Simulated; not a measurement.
# CsF, PBE: a self-consistent calculation at fixed positions

Program: an electronic-structure code (development build), plane waves with its own PAW datasets. The cell is a known structure type with other elements put in, at an estimated volume. It was generated, and needn't be a real material.

## Input

Lengths are in Å, energies in eV and positions fractional. Keys for the starting density, mixing and convergence are left out.

```yaml
crystal:
  lattice:
    - [0.0, 2.8124, 2.8124]
    - [2.8124, 0.0, 2.8124]
    - [2.8124, 2.8124, 0.0]
  atoms:
    - { symbol: Cs, position: [0.0, 0.0, 0.0] }
    - { symbol: F, position: [0.5, 0.5, 0.5] }
kpoints:
  mp_grid: { grid: [6, 6, 6], shift: [0.0, 0.0, 0.0] }
magnetization:
  spin_polarized: false
scf:
  occupations: { method: fermi_dirac }
  lower_state_search: "off"
hamiltonian:
  pseudopotentials: { kind: paw }
  xc: pbe
basis:
  ecutwfc: 420
```

## Result

- Free energy: -6481.3163 eV per cell, -3240.6582 eV per atom (its zero depends on the PAW datasets)
- Energy extrapolated to zero smearing: -6481.3163 eV per cell
- Valence electrons: 16
- k-points at the start of the run: 16
- Spin: not polarised

Electrons near each atom are the smooth valence density's integral over a sphere (radii in Å: Cs 1.40, F 0.96). The spheres may overlap, only waves up to 11 Å⁻¹ are summed, and the values aren't ionic charges.

| Atom | Electrons |
|---|---|
| Cs 1 | 6.76 |
| F 2 | 6.71 |

Long-wave Fourier components of the smooth valence density, as its integral over the cell times exp(-iG·r), in electrons:

| h k l | d, Å | Re | Im |
|---|---|---|---|
| 0 0 1 | 3.248 | -2.31 | 0.00 |
| 0 1 0 | 3.248 | -2.31 | 0.00 |
| 1 0 0 | 3.248 | -2.31 | 0.00 |
| 1 1 1 | 3.248 | -2.31 | 0.00 |
| 0 1 1 | 2.812 | 8.02 | 0.00 |
| 1 0 1 | 2.812 | 8.02 | 0.00 |
| 1 1 0 | 2.812 | 8.02 | 0.00 |
| 0 1 -1 | 1.989 | 4.53 | 0.00 |
| 1 0 -1 | 1.989 | 4.53 | 0.00 |
| 1 1 2 | 1.989 | 4.53 | 0.00 |
| 1 -1 0 | 1.989 | 4.53 | 0.00 |
| 1 2 1 | 1.989 | 4.53 | 0.00 |
| 2 1 1 | 1.989 | 4.53 | 0.00 |
| 1 1 -1 | 1.696 | -3.25 | 0.00 |

This state isn't known to be the ground state.
